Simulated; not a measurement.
# SrHfO3, r2SCAN: a self-consistent calculation at fixed positions

Program: an electronic-structure code (development build), plane waves with its own PAW datasets. The cell is a slab in vacuum. It was generated, and needn't be a real material.

## Input

Lengths are in Å, energies in eV and positions fractional. Keys for the starting density, mixing and convergence are left out.

```yaml
crystal:
  lattice:
    - [3.921738, 0.0, 0.0]
    - [-0.561027, -5.906175, 0.0]
    - [0.0, 0.0, 18.50657207]
  atoms:
    - { symbol: Sr, position: [0.002526, 0.130497, 0.46250209] }
    - { symbol: Hf, position: [0.492956, 0.635541, 0.4592963] }
    - { symbol: O, position: [0.514065, 0.924701, 0.5407037] }
    - { symbol: O, position: [0.497695, 0.387932, 0.5364852] }
    - { symbol: O, position: [0.033016, 0.669499, 0.46634322] }
kpoints:
  mp_grid: { grid: [5, 3, 1], shift: [0.0, 0.5, 0.0] }
magnetization:
  spin_polarized: false
scf:
  occupations: { method: cold, width: 0.0155 }
  lower_state_search: "off"
hamiltonian:
  pseudopotentials: { kind: paw }
  xc: r2scan
efield:
  axis: 3
  dipole_correction: true
basis:
  ecutwfc: 500
```

## Result

- Free energy: -20994.5132 eV per cell, -4198.9026 eV per atom (its zero depends on the PAW datasets)
- Energy extrapolated to zero smearing: -20994.5132 eV per cell
- Valence electrons: 54
- k-points at the start of the run: 8
- Spin: not polarised

Electrons near each atom are the smooth valence density's integral over a sphere (radii in Å: Sr 1.40, Hf 1.40, O 0.95). The spheres may overlap, only waves up to 11 Å⁻¹ are summed, and the values aren't ionic charges.

| Atom | Electrons |
|---|---|
| Sr 1 | 7.99 |
| Hf 2 | 24.49 |
| O 3 | 5.41 |
| O 4 | 5.49 |
| O 5 | 5.82 |

Long-wave Fourier components of the smooth valence density, as its integral over the cell times exp(-iG·r), in electrons:

| h k l | d, Å | Re | Im |
|---|---|---|---|
| 0 0 1 | 18.507 | -51.7 | -6.89 |
| 0 0 2 | 9.253 | 45.2 | 12.7 |
| 0 0 3 | 6.169 | -35.8 | -16.8 |
| 0 1 0 | 5.906 | -11.9 | 15.5 |
| 0 1 1 | 5.627 | 15.7 | -11.4 |
| 0 1 -1 | 5.627 | 7.17 | -18.4 |
| 0 1 2 | 4.979 | -18.2 | 6.58 |
| 0 1 -2 | 4.979 | -2.10 | 19.6 |
| 0 0 4 | 4.627 | 24.9 | 18.9 |
| 0 1 3 | 4.266 | 19.3 | -1.56 |
| 0 1 -3 | 4.266 | -2.81 | -19.3 |
| 1 0 0 | 3.904 | -19.1 | -1.71 |
| 1 0 1 | 3.820 | 17.7 | 1.74 |
| 1 0 -1 | 3.820 | 18.9 | 1.54 |

This state isn't known to be the ground state.
